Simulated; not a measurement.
# MnI2Os3Hf3, RPBE: a self-consistent calculation at fixed positions

Program: an electronic-structure code (development build), plane waves with its own PAW datasets. The cell is a stack of two films. It was generated, and needn't be a real material.

## Input

Lengths are in Å, energies in eV and positions fractional. Keys for the starting density, mixing and convergence are left out.

```yaml
crystal:
  lattice:
    - [3.746663, 0.01533, 0.003188]
    - [-1.070212, -4.167252, -0.027021]
    - [0.012077, 0.089484, 14.164455]
  atoms:
    - { symbol: Mn, position: [0.597035, 0.353753, 0.057286] }
    - { symbol: I, position: [0.257613, 0.696342, 0.180935] }
    - { symbol: I, position: [0.931349, 0.008778, 0.421923] }
    - { symbol: Os, position: [0.908032, 0.0637, 0.580654] }
    - { symbol: Os, position: [0.903881, 0.565232, 0.739347] }
    - { symbol: Os, position: [0.896527, 0.060716, 0.898594] }
    - { symbol: Hf, position: [0.394438, 0.55885, 0.578863] }
    - { symbol: Hf, position: [0.394048, 0.059941, 0.740281] }
    - { symbol: Hf, position: [0.397468, 0.553274, 0.899441] }
kpoints:
  mp_grid: { grid: [5, 4, 2], shift: [0.5, 0.0, 0.5] }
magnetization:
  spin_polarized: false
scf:
  occupations: { method: fermi_dirac, width: 0.0598 }
  lower_state_search: "off"
hamiltonian:
  pseudopotentials: { kind: paw }
  xc: rpbe
basis:
  ecutwfc: 420
```

## Result

- Free energy: -100337.1407 eV per cell, -11148.5712 eV per atom (its zero depends on the PAW datasets)
- Energy extrapolated to zero smearing: -100337.0674 eV per cell
- Valence electrons: 175
- k-points at the start of the run: 20
- Spin: not polarised

Electrons near each atom are the smooth valence density's integral over a sphere (radii in Å: Mn 1.40, I 1.40, Os 1.40, Hf 1.40). The spheres may overlap, only waves up to 11 Å⁻¹ are summed, and the values aren't ionic charges.

| Atom | Electrons |
|---|---|
| Mn 1 | 14.00 |
| I 2 | 15.03 |
| I 3 | 15.38 |
| Os 4 | 15.40 |
| Os 5 | 15.02 |
| Os 6 | 14.89 |
| Hf 7 | 24.18 |
| Hf 8 | 24.35 |
| Hf 9 | 24.29 |

Long-wave Fourier components of the smooth valence density, as its integral over the cell times exp(-iG·r), in electrons:

| h k l | d, Å | Re | Im |
|---|---|---|---|
| 0 0 1 | 14.164 | 0.63 | 56.9 |
| 0 0 2 | 7.082 | 3.12 | -8.63 |
| 0 0 3 | 4.721 | -15.2 | 12.0 |
| 0 1 0 | 4.163 | -7.37 | 3.88 |
| 0 1 -1 | 4.007 | -26.7 | -3.76 |
| 0 1 1 | 3.980 | -12.3 | -3.79 |
| 1 0 0 | 3.625 | -18.9 | -17.2 |
| 0 1 -2 | 3.608 | -14.3 | -24.2 |
| 0 1 2 | 3.569 | -8.85 | 5.82 |
| 0 0 4 | 3.541 | -12.9 | 7.93 |
| 1 0 -1 | 3.513 | -23.6 | 12.9 |
| 1 0 1 | 3.511 | -12.1 | -15.9 |
| 1 0 -2 | 3.229 | 8.31 | 1.46 |
| 1 0 2 | 3.225 | -8.78 | 28.4 |

This state isn't known to be the ground state.
